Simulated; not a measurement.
# CaTiO3Er4Mg4, PBE: a self-consistent calculation at fixed positions

Program: an electronic-structure code (development build), plane waves with its own PAW datasets. The cell is a stack of two films. It was generated, and needn't be a real material.

## Input

Lengths are in Å, energies in eV and positions fractional. Keys for the starting density, mixing and convergence are left out.

```yaml
crystal:
  lattice:
    - [3.935911, -1.4e-05, -0.000291]
    - [1.4e-05, -3.928568, 0.000447]
    - [-0.001443, -0.002217, 19.501445]
  atoms:
    - { symbol: Ca, position: [0.412146, 0.422964, 0.164607] }
    - { symbol: Ti, position: [0.955292, 0.921142, 0.062465] }
    - { symbol: O, position: [0.468173, 0.940859, 0.049148] }
    - { symbol: O, position: [0.986601, 0.427057, 0.067117] }
    - { symbol: O, position: [0.896716, 0.993533, 0.157825] }
    - { symbol: Er, position: [0.026042, 0.463286, 0.367364] }
    - { symbol: Er, position: [0.058365, 0.443231, 0.547046] }
    - { symbol: Er, position: [0.972313, 0.463122, 0.745049] }
    - { symbol: Er, position: [0.017584, 0.44085, 0.945422] }
    - { symbol: Mg, position: [0.545329, 0.911704, 0.275596] }
    - { symbol: Mg, position: [0.582541, 0.941064, 0.450592] }
    - { symbol: Mg, position: [0.524786, 0.946832, 0.653116] }
    - { symbol: Mg, position: [0.554686, 0.976436, 0.835958] }
kpoints:
  mp_grid: { grid: [5, 5, 1], shift: [0.5, 0.5, 0.5] }
magnetization:
  spin_polarized: false
scf:
  occupations: { method: fermi_dirac, width: 0.0443 }
hamiltonian:
  pseudopotentials: { kind: paw }
  xc: pbe
basis:
  ecutwfc: 420
```

## Result

- Free energy: -62062.8880 eV per cell, -4774.0683 eV per atom (its zero depends on the PAW datasets)
- Energy extrapolated to zero smearing: -62062.4988 eV per cell
- Valence electrons: 168
- k-points at the start of the run: 13
- Spin: not polarised

Electrons near each atom are the smooth valence density's integral over a sphere (radii in Å: Ca 1.40, Ti 1.40, O 0.95, Er 1.40, Mg 1.40). The spheres may overlap, only waves up to 11 Å⁻¹ are summed, and the values aren't ionic charges.

| Atom | Electrons |
|---|---|
| Ca 1 | 8.38 |
| Ti 2 | 11.83 |
| O 3 | 5.63 |
| O 4 | 5.73 |
| O 5 | 5.60 |
| Er 6 | 20.00 |
| Er 7 | 19.94 |
| Er 8 | 19.97 |
| Er 9 | 19.99 |
| Mg 10 | 8.91 |
| Mg 11 | 8.96 |
| Mg 12 | 8.89 |
| Mg 13 | 8.89 |

Long-wave Fourier components of the smooth valence density, as its integral over the cell times exp(-iG·r), in electrons:

| h k l | d, Å | Re | Im |
|---|---|---|---|
| 0 0 1 | 19.501 | 3.14 | 0.88 |
| 0 0 2 | 9.751 | 11.5 | -0.09 |
| 0 0 3 | 6.500 | 8.91 | -16.8 |
| 0 0 4 | 4.875 | 2.37 | -8.60 |
| 1 0 0 | 3.936 | 42.5 | 3.77 |
| 0 1 0 | 3.929 | -27.8 | -8.15 |
| 0 0 5 | 3.900 | -2.75 | 29.2 |
| 1 0 -1 | 3.858 | 6.45 | -5.10 |
| 1 0 1 | 3.858 | 2.20 | 12.8 |
| 0 1 1 | 3.851 | 15.7 | -11.3 |
| 0 1 -1 | 3.851 | 5.24 | 11.8 |
| 1 0 -2 | 3.650 | 23.4 | -13.8 |
| 1 0 2 | 3.650 | 19.0 | -1.91 |
| 0 1 2 | 3.644 | -4.64 | -17.7 |

This state isn't known to be the ground state.
